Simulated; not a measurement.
# CaMo2Ge2, r2SCAN: a self-consistent calculation at fixed positions

Program: an electronic-structure code (development build), plane waves with its own PAW datasets. The cell is a known structure type with other elements put in, at an estimated volume. It was generated, and needn't be a real material.

## Input

Lengths are in Å, energies in eV and positions fractional. Keys for the starting density, mixing and convergence are left out.

```yaml
crystal:
  lattice:
    - [0.0, 4.317651, 0.0]
    - [4.317651, 0.0, 0.0]
    - [2.158825, 2.158825, -4.985278]
  atoms:
    - { symbol: Ca, position: [0.0, 0.0, 0.0] }
    - { symbol: Mo, position: [0.75, 0.25, 0.5] }
    - { symbol: Mo, position: [0.25, 0.75, 0.5] }
    - { symbol: Ge, position: [0.379, 0.379, 0.242] }
    - { symbol: Ge, position: [0.621, 0.621, 0.758] }
kpoints:
  mp_grid: { grid: [5, 5, 4], shift: [0.5, 0.5, 0.5] }
magnetization:
  spin_polarized: false
scf:
  occupations: { method: fermi_dirac }
  lower_state_search: "off"
hamiltonian:
  pseudopotentials: { kind: paw }
  xc: r2scan
basis:
  ecutwfc: 500
```

## Result

- Free energy: -20362.8518 eV per cell, -4072.5704 eV per atom (its zero depends on the PAW datasets)
- Energy extrapolated to zero smearing: -20362.7880 eV per cell
- Valence electrons: 66
- k-points at the start of the run: 30
- Spin: not polarised

Electrons near each atom are the smooth valence density's integral over a sphere (radii in Å: Ca 1.40, Mo 1.40, Ge 1.40). The spheres may overlap, only waves up to 11 Å⁻¹ are summed, and the values aren't ionic charges.

| Atom | Electrons |
|---|---|
| Ca 1 | 8.44 |
| Mo 2 | 12.79 |
| Mo 3 | 12.79 |
| Ge 4 | 13.54 |
| Ge 5 | 13.54 |

Long-wave Fourier components of the smooth valence density, as its integral over the cell times exp(-iG·r), in electrons:

| h k l | d, Å | Re | Im |
|---|---|---|---|
| 0 0 1 | 4.985 | -13.3 | 0.00 |
| 0 1 0 | 3.962 | -9.30 | 0.00 |
| 1 0 0 | 3.962 | -9.30 | 0.00 |
| 0 1 1 | 3.962 | -9.30 | 0.00 |
| 1 0 1 | 3.962 | -9.30 | 0.00 |
| 1 1 1 | 3.053 | 9.55 | 0.00 |
| 1 -1 0 | 3.053 | 9.55 | 0.00 |
| 0 1 -1 | 2.634 | 16.7 | 0.00 |
| 1 0 -1 | 2.634 | 16.7 | 0.00 |
| 0 1 2 | 2.634 | 16.7 | 0.00 |
| 1 0 2 | 2.634 | 16.7 | 0.00 |
| 1 1 0 | 2.604 | 18.8 | 0.00 |
| 1 1 2 | 2.604 | 18.8 | 0.00 |
| 1 -1 1 | 2.604 | 18.8 | 0.00 |

This state isn't known to be the ground state.
